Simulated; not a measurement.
# Ir3LuB2, PBE: a self-consistent calculation at fixed positions

Program: an electronic-structure code (development build), plane waves with its own PAW datasets. The cell is a known structure type with other elements put in, then strained and with its atoms displaced. It was generated, and needn't be a real material.

## Input

Lengths are in Å, energies in eV and positions fractional. Keys for the starting density, mixing and convergence are left out.

```yaml
crystal:
  lattice:
    - [2.677176, 4.695357, -0.000929]
    - [-2.685205, 4.699992, -0.03235]
    - [0.018625, -0.011389, 3.199274]
  atoms:
    - { symbol: Ir, position: [0.511083, 0.481378, 0.485087] }
    - { symbol: Ir, position: [0.524097, 0.023034, 0.562223] }
    - { symbol: Ir, position: [0.026306, 0.493837, 0.514167] }
    - { symbol: Lu, position: [0.022087, 0.966996, 0.996087] }
    - { symbol: B, position: [0.367756, 0.299525, 0.060022] }
    - { symbol: B, position: [0.676364, 0.65949, 0.02725] }
kpoints:
  mp_grid: { grid: [4, 4, 6], shift: [0.5, 0.0, 0.5] }
magnetization:
  spin_polarized: false
scf:
  occupations: { method: fermi_dirac, width: 0.0165 }
  lower_state_search: "off"
hamiltonian:
  pseudopotentials: { kind: paw }
  xc: pbe
basis:
  ecutwfc: 420
```

## Result

- Free energy: -50853.1407 eV per cell, -8475.5235 eV per atom (its zero depends on the PAW datasets)
- Energy extrapolated to zero smearing: -50853.1403 eV per cell
- Valence electrons: 82
- k-points at the start of the run: 48
- Spin: not polarised

Electrons near each atom are the smooth valence density's integral over a sphere (radii in Å: Ir 1.40, Lu 1.40, B 1.15). The spheres may overlap, only waves up to 11 Å⁻¹ are summed, and the values aren't ionic charges.

| Atom | Electrons |
|---|---|
| Ir 1 | 16.44 |
| Ir 2 | 16.54 |
| Ir 3 | 16.31 |
| Lu 4 | 22.91 |
| B 5 | 3.50 |
| B 6 | 2.92 |

Long-wave Fourier components of the smooth valence density, as the integral over the cell of the density times exp(-iG·r), in electrons:

| h k l | d, Å | Re | Im |
|---|---|---|---|
| 1 1 0 | 4.698 | 5.90 | 7.79 |
| 0 1 0 | 4.660 | 5.13 | 0.01 |
| 1 0 0 | 4.654 | 4.84 | -1.81 |
| 0 0 1 | 3.199 | -10.1 | 3.57 |
| 1 2 0 | 2.706 | 9.56 | 6.31 |
| 2 1 0 | 2.702 | 8.71 | -2.51 |
| 1 -1 0 | 2.681 | 8.18 | -5.83 |
| 0 1 -1 | 2.654 | 23.9 | 1.67 |
| 1 1 -1 | 2.653 | 23.2 | 1.28 |
| 1 0 1 | 2.644 | 22.1 | -3.29 |
| 1 1 1 | 2.635 | 21.4 | -6.84 |
| 1 0 -1 | 2.628 | 22.8 | -1.44 |
| 0 1 1 | 2.621 | 23.8 | 9.62 |
| 2 2 0 | 2.349 | 34.1 | -3.30 |

This state isn't known to be the ground state.
